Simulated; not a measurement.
# Bi2Cl4Cu2Se2, revPBE: a self-consistent calculation at fixed positions

Program: an electronic-structure code (development build), plane waves with its own PAW datasets. The cell is a known structure type with other elements put in, at an estimated volume. It was generated, and needn't be a real material.

## Input

Lengths are in Å, energies in eV and positions fractional. Keys for the starting density, mixing and convergence are left out.

```yaml
crystal:
  lattice:
    - [4.012373, 0.0, 0.0]
    - [2.006186, -6.462862, 0.0]
    - [0.0, 0.0, -8.690947]
  atoms:
    - { symbol: Bi, position: [0.2997, 0.4006, 0.75] }
    - { symbol: Bi, position: [0.7003, 0.5994, 0.25] }
    - { symbol: Cl, position: [0.35239, 0.29522, 0.43825] }
    - { symbol: Cl, position: [0.64761, 0.70478, 0.93825] }
    - { symbol: Cl, position: [0.64761, 0.70478, 0.56175] }
    - { symbol: Cl, position: [0.35239, 0.29522, 0.06175] }
    - { symbol: Cu, position: [0.0, 0.0, 0.5] }
    - { symbol: Cu, position: [0.0, 0.0, 0.0] }
    - { symbol: Se, position: [0.93727, 0.12546, 0.75] }
    - { symbol: Se, position: [0.06273, 0.87454, 0.25] }
kpoints:
  mp_grid: { grid: [5, 3, 2], shift: [0.0, 0.0, 0.0] }
magnetization:
  spin_polarized: false
scf:
  occupations: { method: fermi_dirac, width: 0.0458 }
  lower_state_search: "off"
hamiltonian:
  pseudopotentials: { kind: paw }
  xc: revpbe
basis:
  ecutwfc: 420
```

## Result

- Free energy: -53353.4349 eV per cell, -5335.3435 eV per atom (its zero depends on the PAW datasets)
- Energy extrapolated to zero smearing: -53353.4349 eV per cell
- Valence electrons: 128
- k-points at the start of the run: 16
- Spin: not polarised

Electrons near each atom are the smooth valence density's integral over a sphere (radii in Å: Bi 1.40, Cl 1.28, Cu 1.40, Se 1.40). The spheres may overlap, only waves up to 11 Å⁻¹ are summed, and the values aren't ionic charges.

| Atom | Electrons |
|---|---|
| Bi 1 | 12.64 |
| Bi 2 | 12.64 |
| Cl 3 | 6.20 |
| Cl 4 | 6.20 |
| Cl 5 | 6.20 |
| Cl 6 | 6.20 |
| Cu 7 | 18.42 |
| Cu 8 | 18.42 |
| Se 9 | 15.21 |
| Se 10 | 15.21 |

Long-wave Fourier components of the smooth valence density, as the integral over the cell of the density times exp(-iG·r), in electrons:

| h k l | d, Å | Re | Im |
|---|---|---|---|
| 0 1 0 | 6.463 | 28.8 | 0.00 |
| 0 1 1 | 5.186 | 25.0 | 0.00 |
| 0 1 -1 | 5.186 | -25.0 | 0.00 |
| 0 0 2 | 4.346 | 0.42 | 0.00 |
| 1 0 0 | 3.832 | 37.9 | 0.00 |
| 1 1 0 | 3.832 | 37.9 | 0.00 |
| 0 1 2 | 3.606 | 25.8 | 0.00 |
| 0 1 -2 | 3.606 | 25.8 | 0.00 |
| 1 0 1 | 3.506 | 2.89 | 0.00 |
| 1 0 -1 | 3.506 | -2.89 | 0.00 |
| 1 1 1 | 3.506 | -2.89 | 0.00 |
| 1 1 -1 | 3.506 | 2.89 | 0.00 |
| 0 2 0 | 3.231 | 22.1 | 0.00 |
| 0 2 1 | 3.029 | 9.84 | 0.00 |

This state isn't known to be the ground state.
